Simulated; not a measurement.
# Nb2Sb2S2, r2SCAN0: a self-consistent calculation at fixed positions

Program: an electronic-structure code (development build), plane waves with its own PAW datasets. The cell is a known structure type with other elements put in, at an estimated volume. It was generated, and needn't be a real material.

## Input

Lengths are in Å, energies in eV and positions fractional. Keys for the starting density, mixing and convergence are left out.

```yaml
crystal:
  lattice:
    - [0.0, 0.0, 5.026635]
    - [3.657475, 0.0, 0.0]
    - [1.828738, 6.319198, -2.513317]
  atoms:
    - { symbol: Nb, position: [0.6232, 0.8768, 0.2464] }
    - { symbol: Nb, position: [0.3768, 0.1232, 0.7536] }
    - { symbol: Sb, position: [0.235, 0.5, 0.0] }
    - { symbol: Sb, position: [0.765, 0.5, 0.0] }
    - { symbol: S, position: [0.212, 0.788, 0.424] }
    - { symbol: S, position: [0.788, 0.212, 0.576] }
kpoints:
  mp_grid: { grid: [3, 3, 2], shift: [0, 0, 0] }
magnetization:
  spin_polarized: false
scf:
  occupations: { method: gaussian, width: 0.0134 }
hamiltonian:
  pseudopotentials: { kind: paw }
  xc: r2scan0
basis:
  ecutwfc: 500
```

## Result

The hybrid ran on the mesh above. Its free energy and density were then corrected to a 4×5×3 mesh, by adding the change that an r2SCAN run showed between the two meshes.

- Free energy: -23935.9468 eV per cell, -3989.3245 eV per atom (its zero depends on the PAW datasets)
- Valence electrons: 68
- k-points at the start of the run: 10
- Spin: not polarised

Electrons near each atom are the smooth valence density's integral over a sphere (radii in Å: Nb 1.40, Sb 1.40, S 1.32). The spheres may overlap, only waves up to 11 Å⁻¹ are summed, and the values aren't ionic charges.

| Atom | Electrons |
|---|---|
| Nb 1 | 11.25 |
| Nb 2 | 11.25 |
| Sb 3 | 13.72 |
| Sb 4 | 13.72 |
| S 5 | 5.31 |
| S 6 | 5.31 |

Long-wave Fourier components of the smooth valence density, as its integral over the cell times exp(-iG·r), in electrons:

| h k l | d, Å | Re | Im |
|---|---|---|---|
| 0 0 1 | 6.319 | 17.6 | 0.00 |
| 1 0 0 | 4.671 | -9.61 | 0.00 |
| 1 0 -1 | 4.671 | -9.60 | 0.00 |
| 0 1 0 | 3.513 | -7.23 | 0.00 |
| 0 1 1 | 3.513 | -7.23 | 0.00 |
| 1 0 1 | 3.229 | 7.52 | 0.00 |
| 1 0 -2 | 3.229 | 7.52 | 0.00 |
| 0 0 2 | 3.160 | 7.76 | 0.00 |
| 1 1 0 | 2.957 | -9.74 | 0.00 |
| 1 -1 -1 | 2.957 | -9.76 | 0.00 |
| 0 1 2 | 2.762 | -27.5 | 0.00 |
| 0 1 -1 | 2.762 | -27.5 | 0.00 |
| 1 1 1 | 2.679 | -5.59 | 0.00 |
| 1 1 -1 | 2.679 | -5.59 | 0.00 |

This state isn't known to be the ground state.
